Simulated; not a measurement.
# PbOsF6P, a composed functional: a self-consistent calculation at fixed positions

Program: an electronic-structure code (development build), plane waves with its own PAW datasets. The cell is a crystal's, with a point defect. It was generated, and needn't be a real material.

## Input

Lengths are in Å, energies in eV and positions fractional. Keys for the starting density, mixing and convergence are left out.

```yaml
crystal:
  lattice:
    - [2.736464, 4.761098, -0.002808]
    - [-2.773904, 4.782713, -0.041768]
    - [0.047377, -3.204319, 4.929831]
  atoms:
    - { symbol: Pb, position: [0.507913, 0.496556, 0.495906] }
    - { symbol: Os, position: [0.009422, 0.013932, 0.008998] }
    - { symbol: F, position: [0.23342, 0.621824, 0.765849] }
    - { symbol: F, position: [0.908127, 0.235218, 0.765425] }
    - { symbol: F, position: [0.632836, 0.889911, 0.774408] }
    - { symbol: F, position: [0.756103, 0.38272, 0.244287] }
    - { symbol: F, position: [0.098764, 0.75049, 0.238619] }
    - { symbol: F, position: [0.382687, 0.11512, 0.245373] }
    - { symbol: P, position: [0.192306, 0.275554, 0.596633] }
kpoints:
  mp_grid: { grid: [4, 4, 4], shift: [0.0, 0.0, 0.5] }
magnetization:
  spin_polarized: false
scf:
  occupations: { method: fermi_dirac }
  lower_state_search: "off"
hamiltonian:
  pseudopotentials: { kind: paw }
  xc: { exchange: { rpbe: 0.86, b88: 0.14 }, correlation: pbe }
total_charge: 1
basis:
  ecutwfc: 420
```

## Result

- Free energy: -28947.1862 eV per cell, -3216.3540 eV per atom (its zero depends on the PAW datasets)
- Energy extrapolated to zero smearing: -28947.1092 eV per cell
- Valence electrons: 76
- k-points at the start of the run: 32
- Spin: not polarised

Electrons near each atom are the smooth valence density's integral over a sphere (radii in Å: Pb 1.40, Os 1.40, F 0.96, P 1.39). The spheres may overlap, only waves up to 11 Å⁻¹ are summed, and the values aren't ionic charges.

| Atom | Electrons |
|---|---|
| Pb 1 | 12.07 |
| Os 2 | 14.66 |
| F 3 | 6.77 |
| F 4 | 6.69 |
| F 5 | 6.67 |
| F 6 | 6.71 |
| F 7 | 6.66 |
| F 8 | 6.71 |
| P 9 | 4.29 |

Long-wave Fourier components of the smooth valence density, as its integral over the cell times exp(-iG·r), in electrons:

| h k l | d, Å | Re | Im |
|---|---|---|---|
| 0 0 1 | 4.914 | 2.46 | 0.48 |
| 1 1 -1 | 4.552 | 4.45 | 1.76 |
| 1 0 0 | 4.536 | 5.29 | -2.50 |
| 0 1 0 | 4.531 | 2.47 | -4.09 |
| 0 1 -1 | 4.047 | 23.8 | 1.74 |
| 1 1 0 | 3.989 | 20.7 | -1.40 |
| 1 0 -1 | 3.983 | 22.0 | 0.07 |
| 1 1 -2 | 2.930 | 13.1 | -2.42 |
| 1 0 1 | 2.924 | 13.4 | 1.24 |
| 0 1 1 | 2.897 | 13.5 | 1.40 |
| 1 2 -1 | 2.764 | -0.34 | -3.32 |
| 1 -1 0 | 2.755 | 2.47 | 0.33 |
| 2 1 -1 | 2.746 | 1.07 | -2.41 |
| 0 1 -2 | 2.530 | 1.77 | -0.61 |

This state isn't known to be the ground state.
